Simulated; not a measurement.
# Se2Cu3Cl2O6Be, r2SCAN: a self-consistent calculation at fixed positions

Program: an electronic-structure code (development build), plane waves with its own PAW datasets. The cell is a crystal's, with a point defect. It was generated, and needn't be a real material.

## Input

Lengths are in Å, energies in eV and positions fractional. Keys for the starting density, mixing and convergence are left out.

```yaml
crystal:
  lattice:
    - [4.527151, 3.263502, 0.038199]
    - [4.442017, -3.141161, 0.11093]
    - [2.514381, 0.119143, -7.016952]
  atoms:
    - { symbol: Se, position: [0.849781, 0.823691, 0.740411] }
    - { symbol: Se, position: [0.124749, 0.151964, 0.273262] }
    - { symbol: Cu, position: [0.99564, 0.035502, 0.003536], spin: 1.0 }
    - { symbol: Cu, position: [0.441446, 0.433208, 0.800449], spin: -1.0 }
    - { symbol: Cu, position: [0.580944, 0.553765, 0.19861], spin: 1.0 }
    - { symbol: Cl, position: [0.295181, 0.257473, 0.646799] }
    - { symbol: Cl, position: [0.728124, 0.707359, 0.375684] }
    - { symbol: O, position: [0.740327, 0.10132, 0.850281] }
    - { symbol: O, position: [0.870071, 0.254483, 0.157978] }
    - { symbol: O, position: [0.226573, 0.931327, 0.149417] }
    - { symbol: O, position: [0.094975, 0.701493, 0.871367] }
    - { symbol: O, position: [0.344849, 0.362103, 0.123509] }
    - { symbol: O, position: [0.636477, 0.658386, 0.904694] }
    - { symbol: Be, position: [0.836501, 0.241653, 0.473084] }
kpoints:
  mp_grid: { grid: [4, 4, 3], shift: [0.0, 0.0, 0.0] }
magnetization:
  spin_polarized: true
scf:
  occupations: { method: tetrahedron }
hamiltonian:
  pseudopotentials: { kind: paw }
  xc: r2scan
total_charge: 1
basis:
  ecutwfc: 500
```

## Result

- Free energy: -36517.5942 eV per cell, -2608.3996 eV per atom (its zero depends on the PAW datasets)
- Valence electrons: 140
- k-points at the start of the run: 26
- Spin: collinear
- Total spin moment of the cell: about 0.1 μB

Electrons near each atom are the smooth valence density's integral over a sphere (radii in Å: Se 1.40, Cu 1.40, Cl 1.28, O 0.95, Be 1.31). The spheres may overlap, only waves up to 11 Å⁻¹ are summed, and the values aren't ionic charges. The spin moments are the program's own, from other spheres that don't overlap.

| Atom | Electrons | Spin moment, μB |
|---|---|---|
| Se 1 | 16.25 | 0.00 |
| Se 2 | 17.09 | 0.00 |
| Cu 3 | 19.67 | 0.27 |
| Cu 4 | 18.52 | -0.57 |
| Cu 5 | 18.68 | 0.35 |
| Cl 6 | 6.24 | -0.05 |
| Cl 7 | 6.22 | 0.04 |
| O 8 | 5.74 | -0.06 |
| O 9 | 5.90 | 0.09 |
| O 10 | 5.99 | 0.05 |
| O 11 | 5.70 | -0.08 |
| O 12 | 5.53 | 0.03 |
| O 13 | 5.67 | -0.03 |
| Be 14 | 1.81 | 0.00 |

Long-wave Fourier components of the smooth valence density, as its integral over the cell times exp(-iG·r), in electrons:

| h k l | d, Å | Re | Im |
|---|---|---|---|
| 0 0 1 | 7.056 | 39.3 | -1.36 |
| 1 0 0 | 5.156 | 3.98 | 5.60 |
| 0 1 0 | 5.069 | -1.95 | -6.00 |
| 1 0 1 | 4.666 | -0.30 | -3.54 |
| 0 1 1 | 4.502 | -6.60 | -3.20 |
| 1 1 1 | 4.299 | -23.1 | -6.57 |
| 1 1 0 | 4.246 | 29.7 | -4.47 |
| 0 1 -1 | 3.816 | 16.7 | -0.67 |
| 1 0 -1 | 3.794 | 12.8 | 4.84 |
| 0 0 2 | 3.528 | -35.8 | 1.57 |
| 1 1 2 | 3.281 | -9.02 | -4.57 |
| 1 0 2 | 3.255 | 13.6 | -0.23 |
| 1 1 -1 | 3.211 | 79.1 | 4.35 |
| 1 -1 0 | 3.201 | 70.5 | -0.21 |

This state isn't known to be the ground state.
